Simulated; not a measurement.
# NdGa2, r2SCAN: a self-consistent calculation at fixed positions

Program: an electronic-structure code (development build), plane waves with its own PAW datasets. The cell is a known structure type with other elements put in, then strained and with its atoms displaced. It was generated, and needn't be a real material.

## Input

Lengths are in Å, energies in eV and positions fractional. Keys for the starting density, mixing and convergence are left out.

```yaml
crystal:
  lattice:
    - [4.226542, 0.012767, 0.080663]
    - [-2.102215, 3.783708, -0.055775]
    - [0.080663, -0.017833, 4.253822]
  atoms:
    - { symbol: Nd, position: [0.024847, 0.041538, 0.003329] }
    - { symbol: Ga, position: [0.341599, 0.702935, 0.380919] }
    - { symbol: Ga, position: [0.693129, 0.364852, 0.44112] }
kpoints:
  mp_grid: { grid: [5, 5, 4], shift: [0.5, 0.0, 0.5] }
magnetization:
  spin_polarized: false
scf:
  occupations: { method: fermi_dirac }
  lower_state_search: standard
hamiltonian:
  pseudopotentials: { kind: paw }
  xc: r2scan
basis:
  ecutwfc: 500
```

## Result

- Free energy: -14924.8258 eV per cell, -4974.9419 eV per atom (its zero depends on the PAW datasets)
- Energy extrapolated to zero smearing: -14924.6433 eV per cell
- Valence electrons: 40
- k-points at the start of the run: 50
- Spin: not polarised

Electrons near each atom are the smooth valence density's integral over a sphere (radii in Å: Nd 1.40, Ga 1.40). The spheres may overlap, only waves up to 11 Å⁻¹ are summed, and the values aren't ionic charges.

| Atom | Electrons |
|---|---|
| Nd 1 | 11.51 |
| Ga 2 | 12.30 |
| Ga 3 | 12.25 |

Long-wave Fourier components of the smooth valence density, as its integral over the cell times exp(-iG·r), in electrons:

| h k l | d, Å | Re | Im |
|---|---|---|---|
| 0 0 1 | 4.251 | -8.50 | -11.4 |
| 0 1 0 | 3.790 | -1.71 | -0.06 |
| 1 0 0 | 3.700 | -1.01 | -0.26 |
| 1 -1 0 | 3.680 | -3.22 | -0.33 |
| 0 1 -1 | 2.841 | 9.82 | -5.29 |
| 1 -1 1 | 2.835 | 15.8 | 8.18 |
| 1 0 1 | 2.832 | 10.2 | 1.04 |
| 0 1 1 | 2.817 | 16.4 | 2.17 |
| 1 0 -1 | 2.751 | 14.0 | -7.33 |
| 1 -1 -1 | 2.733 | 11.8 | -2.28 |
| 1 1 0 | 2.174 | 17.4 | -6.22 |
| 1 -2 0 | 2.163 | 17.4 | 5.90 |
| 0 0 2 | 2.126 | 9.52 | 11.9 |
| 2 -1 0 | 2.112 | 17.8 | -0.27 |

This state isn't known to be the ground state.
